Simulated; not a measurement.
# Cs3AlF6, r2SCAN: a self-consistent calculation at fixed positions

Program: an electronic-structure code (development build), plane waves with its own PAW datasets. The cell is strained, with displaced atoms. It was generated, and needn't be a real material.

## Input

Lengths are in Å, energies in eV and positions fractional. Keys for the starting density, mixing and convergence are left out.

```yaml
crystal:
  lattice:
    - [0.000492, 4.722154, 4.72362]
    - [4.721284, 0.001543, 4.722569]
    - [4.723434, 4.723253, -0.000607]
  atoms:
    - { symbol: Cs, position: [0.29185, 0.256689, 0.244668] }
    - { symbol: Cs, position: [0.725056, 0.736632, 0.77338] }
    - { symbol: Cs, position: [0.993251, 0.014723, 0.996252] }
    - { symbol: Al, position: [0.494333, 0.484629, 0.497719] }
    - { symbol: F, position: [0.269927, 0.69955, 0.334106] }
    - { symbol: F, position: [0.333274, 0.696005, 0.680993] }
    - { symbol: F, position: [0.676888, 0.331354, 0.671789] }
    - { symbol: F, position: [0.672189, 0.288216, 0.333732] }
    - { symbol: F, position: [0.313861, 0.308079, 0.684204] }
    - { symbol: F, position: [0.712915, 0.682705, 0.308981] }
kpoints:
  mp_grid: { grid: [4, 4, 4], shift: [0.0, 0.0, 0.0] }
magnetization:
  spin_polarized: false
scf:
  occupations: { method: fermi_dirac }
  lower_state_search: "off"
hamiltonian:
  pseudopotentials: { kind: paw }
  xc: r2scan
basis:
  ecutwfc: 500
```

## Result

- Free energy: -22472.4447 eV per cell, -2247.2445 eV per atom (its zero depends on the PAW datasets)
- Energy extrapolated to zero smearing: -22472.4447 eV per cell
- Valence electrons: 72
- k-points at the start of the run: 36
- Spin: not polarised

Electrons near each atom are the smooth valence density's integral over a sphere (radii in Å: Cs 1.40, Al 1.40, F 0.96). The spheres may overlap, only waves up to 11 Å⁻¹ are summed, and the values aren't ionic charges.

| Atom | Electrons |
|---|---|
| Cs 1 | 6.67 |
| Cs 2 | 6.67 |
| Cs 3 | 6.70 |
| Al 4 | 5.32 |
| F 5 | 6.76 |
| F 6 | 6.76 |
| F 7 | 6.83 |
| F 8 | 6.82 |
| F 9 | 6.83 |
| F 10 | 6.74 |

Long-wave Fourier components of the smooth valence density, as its integral over the cell times exp(-iG·r), in electrons:

| h k l | d, Å | Re | Im |
|---|---|---|---|
| 0 0 1 | 5.455 | -12.1 | 0.38 |
| 1 1 1 | 5.454 | -5.87 | -0.55 |
| 1 0 0 | 5.453 | -12.4 | 0.17 |
| 0 1 0 | 5.451 | -10.5 | -0.49 |
| 1 1 0 | 4.723 | 12.0 | 2.09 |
| 0 1 1 | 4.722 | 12.4 | -0.74 |
| 1 0 1 | 4.722 | 13.0 | -1.37 |
| 1 0 -1 | 3.340 | 7.04 | 3.00 |
| 1 1 2 | 3.340 | 7.12 | -0.87 |
| 2 1 1 | 3.340 | 3.92 | -2.03 |
| 0 1 -1 | 3.339 | 7.43 | 1.81 |
| 1 2 1 | 3.339 | 4.02 | -1.62 |
| 1 -1 0 | 3.338 | 6.11 | -3.21 |
| 1 1 -1 | 2.849 | -3.15 | -2.21 |

This state isn't known to be the ground state.
